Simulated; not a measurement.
# BaTiO3, HSE06: a self-consistent calculation at fixed positions

Program: an electronic-structure code (development build), plane waves with its own PAW datasets. The cell is strained, with displaced atoms. It was generated, and needn't be a real material.

## Input

Lengths are in Å, energies in eV and positions fractional. Keys for the starting density, mixing and convergence are left out.

```yaml
crystal:
  lattice:
    - [-3.990906, -0.010233, -0.005473]
    - [-0.003378, -2.855523, 2.809246]
    - [0.011196, 2.837161, 2.790941]
  atoms:
    - { symbol: Ba, position: [0.011344, 0.009192, 0.021938], spin: 0.0 }
    - { symbol: Ti, position: [0.491188, 0.501963, 0.504991], spin: 1.0 }
    - { symbol: O, position: [0.988398, 0.511304, 0.501499], spin: 0.0 }
    - { symbol: O, position: [0.495622, 0.009639, 0.505729], spin: 0.0 }
    - { symbol: O, position: [0.543552, 0.514498, 0.97529], spin: 0.0 }
kpoints:
  mp_grid: { grid: [3, 3, 3], shift: [0, 0, 0] }
magnetization:
  spin_polarized: true
scf:
  occupations: { method: fermi_dirac }
hamiltonian:
  pseudopotentials: { kind: paw }
  xc: hse06
basis:
  ecutwfc: 420
```

## Result

The hybrid ran on the mesh above. Its free energy and density were then corrected to a 5×5×5 mesh, by adding the change that a PBE run showed between the two meshes.

- Free energy: -10163.2389 eV per cell, -2032.6478 eV per atom (its zero depends on the PAW datasets)
- Valence electrons: 40
- k-points at the start of the run: 14
- Spin: collinear, with every site's spin moment under 0.01 μB

Electrons near each atom are the smooth valence density's integral over a sphere (radii in Å: Ba 1.40, Ti 1.40, O 0.95). The spheres may overlap, only waves up to 11 Å⁻¹ are summed, and the values aren't ionic charges.

| Atom | Electrons |
|---|---|
| Ba 1 | 7.44 |
| Ti 2 | 11.68 |
| O 3 | 5.75 |
| O 4 | 5.75 |
| O 5 | 5.76 |

Long-wave Fourier components of the smooth valence density, as its integral over the cell times exp(-iG·r), in electrons:

| h k l | d, Å | Re | Im |
|---|---|---|---|
| 0 1 0 | 4.005 | -8.45 | 0.32 |
| 1 0 0 | 3.991 | -8.29 | 0.80 |
| 0 0 1 | 3.979 | -8.59 | 0.62 |
| 0 1 -1 | 2.846 | 5.60 | 1.32 |
| 1 1 0 | 2.829 | 5.10 | -1.53 |
| 1 0 -1 | 2.826 | 5.79 | 2.55 |
| 1 -1 0 | 2.825 | 5.38 | -1.40 |
| 1 0 1 | 2.810 | 5.34 | -0.29 |
| 0 1 1 | 2.800 | 5.29 | -1.10 |
| 1 1 -1 | 2.323 | 6.76 | -2.21 |
| 1 -1 1 | 2.312 | 7.11 | 0.14 |
| 1 -1 -1 | 2.295 | 6.81 | -0.55 |
| 1 1 1 | 2.289 | 6.89 | -1.53 |
| 0 2 0 | 2.003 | 14.7 | -1.59 |

This state isn't known to be the ground state. A hybrid can settle in a wrong state on a partly filled d or f shell, so these values are doubtful.
